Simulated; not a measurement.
# ITi, PBEsol: a self-consistent calculation at fixed positions

Program: an electronic-structure code (development build), plane waves with its own PAW datasets. The cell is a known structure type with other elements put in, then strained and with its atoms displaced. It was generated, and needn't be a real material.

## Input

Lengths are in Å, energies in eV and positions fractional. Keys for the starting density, mixing and convergence are left out.

```yaml
crystal:
  lattice:
    - [-0.010579, 3.130209, 3.147147]
    - [3.125875, -0.006897, 3.143465]
    - [3.119983, 3.120634, -0.001005]
  atoms:
    - { symbol: I, position: [0.230274, 0.271672, 0.256603] }
    - { symbol: Ti, position: [0.955857, 0.995581, 0.018773] }
kpoints:
  mp_grid: { grid: [5, 5, 5], shift: [0.5, 0.0, 0.0] }
magnetization:
  spin_polarized: false
scf:
  occupations: { method: fermi_dirac }
  lower_state_search: "off"
hamiltonian:
  pseudopotentials: { kind: paw }
  xc: pbesol
basis:
  ecutwfc: 420
```

## Result

- Free energy: -9905.1917 eV per cell, -4952.5958 eV per atom (its zero depends on the PAW datasets)
- Energy extrapolated to zero smearing: -9905.1092 eV per cell
- Valence electrons: 29
- k-points at the start of the run: 63
- Spin: not polarised

Electrons near each atom are the smooth valence density's integral over a sphere (radii in Å: I 1.40, Ti 1.40). The spheres may overlap, only waves up to 11 Å⁻¹ are summed, and the values aren't ionic charges.

| Atom | Electrons |
|---|---|
| I 1 | 15.24 |
| Ti 2 | 10.85 |

Long-wave Fourier components of the smooth valence density, as its integral over the cell times exp(-iG·r), in electrons:

| h k l | d, Å | Re | Im |
|---|---|---|---|
| 1 0 0 | 3.628 | 9.42 | -9.23 |
| 0 1 0 | 3.623 | 6.73 | -11.2 |
| 0 0 1 | 3.614 | 7.77 | -12.5 |
| 1 1 1 | 3.612 | 8.80 | 13.1 |
| 1 1 0 | 3.146 | -3.27 | 2.43 |
| 1 0 1 | 3.129 | -2.97 | 0.34 |
| 0 1 1 | 3.128 | -2.78 | 1.18 |
| 1 0 -1 | 2.220 | 12.4 | 3.36 |
| 2 1 1 | 2.219 | 12.4 | 3.02 |
| 1 -1 0 | 2.218 | 12.5 | 3.26 |
| 0 1 -1 | 2.217 | 12.8 | 0.11 |
| 1 2 1 | 2.216 | 12.7 | -0.20 |
| 1 1 2 | 2.206 | 12.9 | -0.31 |
| 2 1 0 | 1.897 | 3.15 | 8.48 |

This state isn't known to be the ground state.
